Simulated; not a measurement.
# Pr2S8Ge2K2, r2SCAN: a self-consistent calculation at fixed positions

Program: an electronic-structure code (development build), plane waves with its own PAW datasets. The cell is a known structure type with other elements put in, at an estimated volume. It was generated, and needn't be a real material.

## Input

Lengths are in Å, energies in eV and positions fractional. Keys for the starting density, mixing and convergence are left out.

```yaml
crystal:
  lattice:
    - [6.658657, 0.0, 0.0]
    - [0.0, 6.83663, 0.0]
    - [-2.731024, 0.0, 8.327524]
  atoms:
    - { symbol: Pr, position: [0.2317, 0.9997, 0.55344] }
    - { symbol: Pr, position: [0.7683, 0.4997, 0.44656] }
    - { symbol: S, position: [0.0097, 0.2588, 0.28353] }
    - { symbol: S, position: [0.9903, 0.7588, 0.71647] }
    - { symbol: S, position: [0.0327, 0.275, 0.73059] }
    - { symbol: S, position: [0.9673, 0.775, 0.26941] }
    - { symbol: S, position: [0.4148, 0.5346, 0.15133] }
    - { symbol: S, position: [0.5852, 0.0346, 0.84867] }
    - { symbol: S, position: [0.5771, 0.0852, 0.42233] }
    - { symbol: S, position: [0.4229, 0.5852, 0.57767] }
    - { symbol: Ge, position: [0.2168, 0.532, 0.3182] }
    - { symbol: Ge, position: [0.7832, 0.032, 0.6818] }
    - { symbol: K, position: [0.2576, 0.0114, 0.0624] }
    - { symbol: K, position: [0.7424, 0.5114, 0.9376] }
kpoints:
  mp_grid: { grid: [3, 3, 2], shift: [0.5, 0.5, 0.5] }
magnetization:
  spin_polarized: false
scf:
  occupations: { method: fermi_dirac }
  lower_state_search: standard
hamiltonian:
  pseudopotentials: { kind: paw }
  xc: r2scan
basis:
  ecutwfc: 500
```

## Result

- Free energy: -32851.9354 eV per cell, -2346.5668 eV per atom (its zero depends on the PAW datasets)
- Energy extrapolated to zero smearing: -32851.5553 eV per cell
- Valence electrons: 120
- k-points at the start of the run: 6
- Spin: not polarised

Electrons near each atom are the smooth valence density's integral over a sphere (radii in Å: Pr 1.40, S 1.32, Ge 1.40, K 1.40). The spheres may overlap, only waves up to 11 Å⁻¹ are summed, and the values aren't ionic charges.

| Atom | Electrons |
|---|---|
| Pr 1 | 10.27 |
| Pr 2 | 10.27 |
| S 3 | 5.34 |
| S 4 | 5.34 |
| S 5 | 5.33 |
| S 6 | 5.33 |
| S 7 | 5.31 |
| S 8 | 5.31 |
| S 9 | 5.33 |
| S 10 | 5.33 |
| Ge 11 | 13.21 |
| Ge 12 | 13.21 |
| K 13 | 7.81 |
| K 14 | 7.81 |

Long-wave Fourier components of the smooth valence density, as its integral over the cell times exp(-iG·r), in electrons:

| h k l | d, Å | Re | Im |
|---|---|---|---|
| 0 0 1 | 8.328 | -24.1 | 0.00 |
| 1 0 0 | 6.327 | 9.13 | 0.00 |
| 1 0 -1 | 6.022 | 16.3 | 0.00 |
| 0 1 1 | 5.284 | 3.42 | 24.9 |
| 0 1 -1 | 5.284 | -3.42 | -24.9 |
| 1 1 0 | 4.644 | 4.33 | -0.30 |
| 1 -1 0 | 4.644 | -4.33 | -0.30 |
| 1 1 -1 | 4.519 | -4.93 | -7.38 |
| 1 -1 -1 | 4.519 | 4.93 | -7.38 |
| 1 0 1 | 4.418 | -24.9 | 0.00 |
| 0 0 2 | 4.164 | -6.30 | 0.00 |
| 1 0 -2 | 4.117 | -9.05 | 0.00 |
| 1 1 1 | 3.711 | -2.22 | -4.72 |
| 1 -1 1 | 3.711 | 2.22 | -4.72 |

This state isn't known to be the ground state.
